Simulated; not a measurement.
# F2O2KI, a composed functional: a self-consistent calculation at fixed positions

Program: an electronic-structure code (development build), plane waves with its own PAW datasets. The cell is a known structure type with other elements put in, at an estimated volume. It was generated, and needn't be a real material.

## Input

Lengths are in Å, energies in eV and positions fractional. Keys for the starting density, mixing and convergence are left out.

```yaml
crystal:
  lattice:
    - [1.391334, -4.250498, 0.0]
    - [0.0, 2.352962, -3.803436]
    - [5.796942, 4.250498, 0.0]
  atoms:
    - { symbol: F, position: [0.356, 0.644, 0.068] }
    - { symbol: F, position: [0.644, 0.356, 0.932] }
    - { symbol: O, position: [0.102, 0.898, 0.306] }
    - { symbol: O, position: [0.898, 0.102, 0.694] }
    - { symbol: K, position: [0.5, 0.5, 0.5] }
    - { symbol: I, position: [0.0, 0.0, 0.0] }
kpoints:
  mp_grid: { grid: [3, 3, 2], shift: [0, 0, 0] }
magnetization:
  spin_polarized: false
scf:
  occupations: { method: fermi_dirac }
hamiltonian:
  pseudopotentials: { kind: paw }
  xc: { preset: r2scan0, exx: 0.187 }
basis:
  ecutwfc: 500
```

## Result

The hybrid ran on the mesh above. Its free energy and density were then corrected to a 5×5×3 mesh, by adding the change that an r2SCAN run showed between the two meshes.

- Free energy: -11818.5934 eV per cell, -1969.7656 eV per atom (its zero depends on the PAW datasets)
- Valence electrons: 52
- k-points at the start of the run: 8
- Spin: not polarised

Electrons near each atom are the smooth valence density's integral over a sphere (radii in Å: F 0.96, O 0.95, K 1.40, I 1.40). The spheres may overlap, only waves up to 11 Å⁻¹ are summed, and the values aren't ionic charges.

| Atom | Electrons |
|---|---|
| F 1 | 6.64 |
| F 2 | 6.64 |
| O 3 | 5.48 |
| O 4 | 5.48 |
| K 5 | 7.80 |
| I 6 | 14.56 |

Long-wave Fourier components of the smooth valence density, as its integral over the cell times exp(-iG·r), in electrons:

| h k l | d, Å | Re | Im |
|---|---|---|---|
| 0 0 1 | 6.708 | 15.2 | 0.00 |
| 1 -1 -1 | 3.803 | 6.06 | 0.00 |
| 0 1 0 | 3.803 | 6.06 | 0.00 |
| 1 0 0 | 3.803 | 6.06 | 0.00 |
| 0 1 1 | 3.615 | 17.0 | 0.00 |
| 1 -1 0 | 3.615 | 17.0 | 0.00 |
| 1 0 -1 | 3.615 | 17.0 | 0.00 |
| 0 0 2 | 3.354 | 16.4 | 0.00 |
| 0 1 -1 | 3.069 | -2.36 | 0.00 |
| 1 0 1 | 3.069 | -2.36 | 0.00 |
| 1 -1 -2 | 3.069 | -2.36 | 0.00 |
| 0 1 2 | 2.791 | -1.99 | 0.00 |
| 1 -1 1 | 2.791 | -1.99 | 0.00 |
| 1 0 -2 | 2.791 | -1.99 | 0.00 |

This state isn't known to be the ground state.
